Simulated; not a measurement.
# Mo4B4, r2SCAN: a self-consistent calculation at fixed positions

Program: an electronic-structure code (development build), plane waves with its own PAW datasets. The cell matches entry 9008953 of the Crystallography Open Database, at 1.020 times its volume per atom.

## Input

Lengths are in Å, energies in eV and positions fractional. Keys for the starting density, mixing and convergence are left out.

```yaml
crystal:
  lattice:
    - [-1.56280494, 1.56280494, 8.54132039]
    - [1.56280494, -1.56280494, 8.54132039]
    - [1.56280494, 1.56280494, -8.54132039]
  atoms:
    - { symbol: Mo, position: [0.197, 0.197, 0.0] }
    - { symbol: Mo, position: [0.947, 0.447, 0.5] }
    - { symbol: Mo, position: [0.553, 0.053, 0.5] }
    - { symbol: Mo, position: [0.803, 0.803, 0.0] }
    - { symbol: B, position: [0.352, 0.352, 0.0] }
    - { symbol: B, position: [0.102, 0.602, 0.5] }
    - { symbol: B, position: [0.398, 0.898, 0.5] }
    - { symbol: B, position: [0.648, 0.648, 0.0] }
kpoints:
  mp_grid: { grid: [6, 6, 8], shift: [0.5, 0.5, 0.5] }
magnetization:
  spin_polarized: false
scf:
  occupations: { method: cold, width: 0.0594 }
  lower_state_search: "off"
hamiltonian:
  pseudopotentials: { kind: paw }
  xc: r2scan
basis:
  ecutwfc: 500
```

## Result

- Free energy: -20500.3710 eV per cell, -2562.5464 eV per atom (its zero depends on the PAW datasets)
- Energy extrapolated to zero smearing: -20500.3708 eV per cell
- Valence electrons: 68
- k-points at the start of the run: 84
- Spin: not polarised

Electrons near each atom are the smooth valence density's integral over a sphere (radii in Å: Mo 1.40, B 1.15). The spheres may overlap, only waves up to 11 Å⁻¹ are summed, and the values aren't ionic charges.

| Atom | Electrons |
|---|---|
| Mo 1 | 13.00 |
| Mo 2 | 13.00 |
| Mo 3 | 13.00 |
| Mo 4 | 13.00 |
| B 5 | 3.44 |
| B 6 | 3.44 |
| B 7 | 3.44 |
| B 8 | 3.44 |

Long-wave Fourier components of the smooth valence density, as its integral over the cell times exp(-iG·r), in electrons:

| h k l | d, Å | Re | Im |
|---|---|---|---|
| 2 2 -2 | 4.271 | 2.81 | 0.00 |
| 0 1 0 | 3.075 | 3.46 | -3.46 |
| 0 1 -1 | 3.075 | 3.46 | 3.46 |
| 1 0 0 | 3.075 | 3.46 | 3.46 |
| 1 0 -1 | 3.075 | 3.46 | -3.46 |
| 1 2 -2 | 2.740 | -9.45 | 9.45 |
| 1 2 -1 | 2.740 | -9.45 | -9.45 |
| 2 1 -2 | 2.740 | -9.45 | -9.45 |
| 2 1 -1 | 2.740 | -9.45 | 9.45 |
| 2 3 -2 | 2.306 | 11.0 | -11.0 |
| 2 3 -3 | 2.306 | 11.0 | 11.0 |
| 3 2 -3 | 2.306 | 11.0 | -11.0 |
| 3 2 -2 | 2.306 | 11.0 | 11.0 |
| 0 2 -1 | 2.140 | -15.9 | 0.00 |

This state isn't known to be the ground state.
